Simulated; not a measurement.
# Ge2Br6, a composed functional: a self-consistent calculation at fixed positions

Program: an electronic-structure code (development build), plane waves with its own PAW datasets. The cell is a known structure type with other elements put in, at an estimated volume. It was generated, and needn't be a real material.

## Input

Lengths are in Å, energies in eV and positions fractional. Keys for the starting density, mixing and convergence are left out.

```yaml
crystal:
  lattice:
    - [3.280281, 5.670672, 0.0]
    - [3.280281, -5.670672, 0.0]
    - [2.149071, 0.0, -6.065089]
  atoms:
    - { symbol: Ge, position: [0.16643, 0.83357, 0.5] }
    - { symbol: Ge, position: [0.83357, 0.16643, 0.5] }
    - { symbol: Br, position: [0.57835, 0.93139, 0.2605] }
    - { symbol: Br, position: [0.06861, 0.42165, 0.7395] }
    - { symbol: Br, position: [0.42165, 0.06861, 0.7395] }
    - { symbol: Br, position: [0.93139, 0.57835, 0.2605] }
    - { symbol: Br, position: [0.77688, 0.77688, 0.74341] }
    - { symbol: Br, position: [0.22312, 0.22312, 0.25659] }
kpoints:
  mp_grid: { grid: [2, 2, 2], shift: [0, 0, 0] }
magnetization:
  spin_polarized: false
scf:
  occupations: { method: fermi_dirac }
hamiltonian:
  pseudopotentials: { kind: paw }
  xc: { exchange: pbe, correlation: pbe, exx: { coeff: 0.272 } }
basis:
  ecutwfc: 420
```

## Result

The hybrid ran on the mesh above. Its free energy and density were then corrected to a 4×4×3 mesh, by adding the change that a PBE run showed between the two meshes.

- Free energy: -25304.9742 eV per cell, -3163.1218 eV per atom (its zero depends on the PAW datasets)
- Valence electrons: 70
- k-points at the start of the run: 6
- Spin: not polarised

Electrons near each atom are the smooth valence density's integral over a sphere (radii in Å: Ge 1.40, Br 1.40). The spheres may overlap, only waves up to 11 Å⁻¹ are summed, and the values aren't ionic charges.

| Atom | Electrons |
|---|---|
| Ge 1 | 12.75 |
| Ge 2 | 12.75 |
| Br 3 | 6.10 |
| Br 4 | 6.10 |
| Br 5 | 6.10 |
| Br 6 | 6.10 |
| Br 7 | 6.10 |
| Br 8 | 6.10 |

Long-wave Fourier components of the smooth valence density, as its integral over the cell times exp(-iG·r), in electrons:

| h k l | d, Å | Re | Im |
|---|---|---|---|
| 0 0 1 | 6.065 | -26.6 | 0.00 |
| 1 -1 0 | 5.671 | -14.3 | 0.00 |
| 0 1 0 | 5.429 | 14.1 | 0.00 |
| 1 0 0 | 5.429 | 14.1 | 0.00 |
| 0 1 1 | 4.806 | -12.6 | 0.00 |
| 1 0 1 | 4.806 | -12.6 | 0.00 |
| 1 -1 1 | 4.142 | 11.2 | 0.00 |
| 1 -1 -1 | 4.142 | 11.2 | 0.00 |
| 0 1 -1 | 3.560 | -9.67 | 0.00 |
| 1 0 -1 | 3.560 | -9.67 | 0.00 |
| 1 -2 0 | 3.225 | -19.1 | 0.00 |
| 2 -1 0 | 3.225 | -19.1 | 0.00 |
| 1 1 1 | 3.225 | -20.0 | 0.00 |
| 1 1 0 | 3.092 | 1.81 | 0.00 |

This state isn't known to be the ground state.
